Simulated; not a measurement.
# Si4Mo4Pr2C2, r2SCAN: a self-consistent calculation at fixed positions

Program: an electronic-structure code (development build), plane waves with its own PAW datasets. The cell matches entry 8102954 of the Crystallography Open Database, at 0.976 times its volume per atom.

## Input

Lengths are in Å, energies in eV and positions fractional. Keys for the starting density, mixing and convergence are left out.

```yaml
crystal:
  lattice:
    - [4.1798099, 0.0, 0.0]
    - [0.0, 8.35961979, 0.0]
    - [0.0, 0.0, 5.36553921]
  atoms:
    - { symbol: Si, position: [0.5, 0.25, 0.2788] }
    - { symbol: Si, position: [0.5, 0.75, 0.2788] }
    - { symbol: Si, position: [0.5, 0.25, 0.7212] }
    - { symbol: Si, position: [0.5, 0.75, 0.7212] }
    - { symbol: Mo, position: [0.0, 0.25, 0.0] }
    - { symbol: Mo, position: [0.0, 0.75, 0.0] }
    - { symbol: Mo, position: [0.5, 0.0, 0.0] }
    - { symbol: Mo, position: [0.5, 0.5, 0.0] }
    - { symbol: Pr, position: [0.0, 0.0, 0.5] }
    - { symbol: Pr, position: [0.0, 0.5, 0.5] }
    - { symbol: C, position: [0.0, 0.0, 0.0] }
    - { symbol: C, position: [0.0, 0.5, 0.0] }
kpoints:
  mp_grid: { grid: [4, 2, 4], shift: [0.5, 0.5, 0.5] }
magnetization:
  spin_polarized: true
scf:
  occupations: { method: fermi_dirac }
hamiltonian:
  pseudopotentials: { kind: paw }
  xc: r2scan
basis:
  ecutwfc: 500
```

## Result

- Free energy: -36833.6372 eV per cell, -3069.4698 eV per atom (its zero depends on the PAW datasets)
- Energy extrapolated to zero smearing: -36833.5229 eV per cell
- Valence electrons: 106
- k-points at the start of the run: 16 (the crystal's symmetry wasn't imposed)
- Spin: collinear
- Total spin moment of the cell: about 0.0 μB

Electrons near each atom are the smooth valence density's integral over a sphere (radii in Å: Si 1.40, Mo 1.40, Pr 1.40, C 1.06). The spheres may overlap, only waves up to 11 Å⁻¹ are summed, and the values aren't ionic charges. The spin moments are the program's own, from other spheres that don't overlap.

| Atom | Electrons | Spin moment, μB |
|---|---|---|
| Si 1 | 3.73 | 0.00 |
| Si 2 | 3.73 | 0.00 |
| Si 3 | 3.73 | 0.00 |
| Si 4 | 3.73 | 0.00 |
| Mo 5 | 13.06 | 0.00 |
| Mo 6 | 13.06 | 0.00 |
| Mo 7 | 13.06 | 0.09 |
| Mo 8 | 13.06 | -0.09 |
| Pr 9 | 10.48 | -1.99 |
| Pr 10 | 10.48 | 1.99 |
| C 11 | 4.04 | -0.01 |
| C 12 | 4.04 | 0.01 |

Long-wave Fourier components of the smooth valence density, as its integral over the cell times exp(-iG·r), in electrons:

| h k l | d, Å | Re | Im |
|---|---|---|---|
| 0 0 1 | 5.365 | 31.3 | 0.00 |
| 1 0 0 | 4.180 | 13.9 | 0.00 |
| 0 2 0 | 4.180 | 13.9 | 0.00 |
| 1 0 1 | 3.297 | -6.61 | 0.00 |
| 1 0 -1 | 3.297 | -6.61 | 0.00 |
| 0 2 1 | 3.297 | -6.60 | 0.00 |
| 0 2 -1 | 3.297 | -6.60 | 0.00 |
| 1 2 0 | 2.956 | -10.6 | 0.00 |
| 1 -2 0 | 2.956 | -10.6 | 0.00 |
| 0 0 2 | 2.683 | 37.8 | 0.00 |
| 1 2 1 | 2.589 | -31.2 | 0.00 |
| 1 2 -1 | 2.589 | -31.2 | 0.00 |
| 1 -2 1 | 2.589 | -31.2 | 0.00 |
| 1 -2 -1 | 2.589 | -31.2 | 0.00 |

This state isn't known to be the ground state. An open f shell has many self-consistent states, and a run often ends in a higher one.
